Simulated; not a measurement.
# Os12Se2, LDA: a self-consistent calculation at fixed positions

Program: an electronic-structure code (development build), plane waves with its own PAW datasets. The cell is a known structure type with other elements put in, at an estimated volume. It was generated, and needn't be a real material.

## Input

Lengths are in Å, energies in eV and positions fractional. Keys for the starting density, mixing and convergence are left out.

```yaml
crystal:
  lattice:
    - [5.1031967, 0.0, 0.0]
    - [-1.07009418, 3.92548093, -6.07671688]
    - [-2.39776289, 3.26088719, 6.07671688]
  atoms:
    - { symbol: Os, position: [0.9972, 0.7033, 0.6281] }
    - { symbol: Os, position: [0.0028, 0.2967, 0.3719] }
    - { symbol: Se, position: [0.926, 0.418, 0.704] }
    - { symbol: Se, position: [0.074, 0.582, 0.296] }
    - { symbol: Os, position: [0.1491, 0.1487, 0.7205] }
    - { symbol: Os, position: [0.8509, 0.8513, 0.2795] }
    - { symbol: Os, position: [0.2287, 0.6921, 0.0648] }
    - { symbol: Os, position: [0.7713, 0.3079, 0.9352] }
    - { symbol: Os, position: [0.5, 0.0, 0.0] }
    - { symbol: Os, position: [0.4427, 0.4108, 0.2238] }
    - { symbol: Os, position: [0.5573, 0.5892, 0.7762] }
    - { symbol: Os, position: [0.0, 0.0, 0.0] }
    - { symbol: Os, position: [0.4727, 0.138, 0.4254] }
    - { symbol: Os, position: [0.5273, 0.862, 0.5746] }
kpoints:
  mp_grid: { grid: [4, 3, 3], shift: [0.0, 0.0, 0.0] }
magnetization:
  spin_polarized: false
scf:
  occupations: { method: fermi_dirac }
  lower_state_search: "off"
hamiltonian:
  pseudopotentials: { kind: paw }
  xc: lda
basis:
  ecutwfc: 420
```

## Result

- Free energy: -144173.5588 eV per cell, -10298.1113 eV per atom (its zero depends on the PAW datasets)
- Energy extrapolated to zero smearing: -144173.3236 eV per cell
- Valence electrons: 224
- k-points at the start of the run: 19
- Spin: not polarised

Electrons near each atom are the smooth valence density's integral over a sphere (radii in Å: Os 1.40, Se 1.40). The spheres may overlap, only waves up to 11 Å⁻¹ are summed, and the values aren't ionic charges.

| Atom | Electrons |
|---|---|
| Os 1 | 15.00 |
| Os 2 | 15.00 |
| Se 3 | 16.20 |
| Se 4 | 16.20 |
| Os 5 | 14.67 |
| Os 6 | 14.67 |
| Os 7 | 14.95 |
| Os 8 | 14.95 |
| Os 9 | 14.94 |
| Os 10 | 14.65 |
| Os 11 | 14.65 |
| Os 12 | 14.97 |
| Os 13 | 14.75 |
| Os 14 | 14.75 |

Long-wave Fourier components of the smooth valence density, as its integral over the cell times exp(-iG·r), in electrons:

| h k l | d, Å | Re | Im |
|---|---|---|---|
| 0 1 0 | 6.332 | -4.20 | 0.00 |
| 0 1 -1 | 6.077 | 5.86 | 0.00 |
| 0 0 1 | 6.036 | 0.48 | 0.00 |
| 1 0 -1 | 4.746 | 6.77 | 0.00 |
| 1 0 0 | 4.562 | 18.6 | 0.00 |
| 1 -1 0 | 4.444 | -20.5 | 0.00 |
| 1 1 -1 | 3.881 | -8.09 | 0.00 |
| 1 -1 -1 | 3.719 | -2.33 | 0.00 |
| 0 2 -1 | 3.613 | 8.47 | 0.00 |
| 0 1 1 | 3.588 | 9.63 | 0.00 |
| 1 -1 1 | 3.453 | 3.97 | 0.00 |
| 0 1 -2 | 3.448 | 15.1 | 0.00 |
| 1 1 -2 | 3.291 | 4.63 | 0.00 |
| 1 1 0 | 3.239 | -10.3 | 0.00 |

This state isn't known to be the ground state.
